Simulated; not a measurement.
# SrCd, a composed functional: a self-consistent calculation at fixed positions

Program: an electronic-structure code (development build), plane waves with its own PAW datasets. The cell is a known structure type with other elements put in, then strained and with its atoms displaced. It was generated, and needn't be a real material.

## Input

Lengths are in Å, energies in eV and positions fractional. Keys for the starting density, mixing and convergence are left out.

```yaml
crystal:
  lattice:
    - [4.090084, 0.004492, 0.003441]
    - [0.004492, 4.075675, -0.029213]
    - [0.003441, -0.029213, 4.020971]
  atoms:
    - { symbol: Sr, position: [0.975159, 0.977812, 0.018535] }
    - { symbol: Cd, position: [0.509248, 0.482232, 0.520712] }
kpoints:
  mp_grid: { grid: [5, 5, 5], shift: [0.5, 0.5, 0.0] }
magnetization:
  spin_polarized: false
scf:
  occupations: { method: fermi_dirac, width: 0.0251 }
  lower_state_search: "off"
hamiltonian:
  pseudopotentials: { kind: paw }
  xc: { exchange: r2scan, correlation: pbesol }
basis:
  ecutwfc: 500
```

## Result

- Free energy: -11839.2830 eV per cell, -5919.6415 eV per atom (its zero depends on the PAW datasets)
- Energy extrapolated to zero smearing: -11839.2807 eV per cell
- Valence electrons: 30
- k-points at the start of the run: 63
- Spin: not polarised

Electrons near each atom are the smooth valence density's integral over a sphere (radii in Å: Sr 1.40, Cd 1.40). The spheres may overlap, only waves up to 11 Å⁻¹ are summed, and the values aren't ionic charges.

| Atom | Electrons |
|---|---|
| Sr 1 | 8.00 |
| Cd 2 | 18.71 |

Long-wave Fourier components of the smooth valence density, as its integral over the cell times exp(-iG·r), in electrons:

| h k l | d, Å | Re | Im |
|---|---|---|---|
| 1 0 0 | 4.090 | -9.85 | 1.90 |
| 0 1 0 | 4.075 | -9.76 | -0.92 |
| 0 0 1 | 4.021 | -9.66 | 1.35 |
| 1 1 0 | 2.890 | 17.3 | 1.97 |
| 1 -1 0 | 2.884 | 17.3 | -2.14 |
| 0 1 -1 | 2.883 | 16.9 | 4.23 |
| 1 0 1 | 2.870 | 17.1 | -2.27 |
| 1 0 -1 | 2.865 | 17.2 | 2.10 |
| 0 1 1 | 2.842 | 17.2 | -0.14 |
| 1 1 -1 | 2.357 | -7.73 | -0.66 |
| 1 -1 1 | 2.356 | -7.16 | 2.91 |
| 1 1 1 | 2.337 | -7.61 | 1.43 |
| 1 -1 -1 | 2.331 | -7.60 | 0.87 |
| 2 0 0 | 2.045 | 11.8 | -0.35 |

This state isn't known to be the ground state.
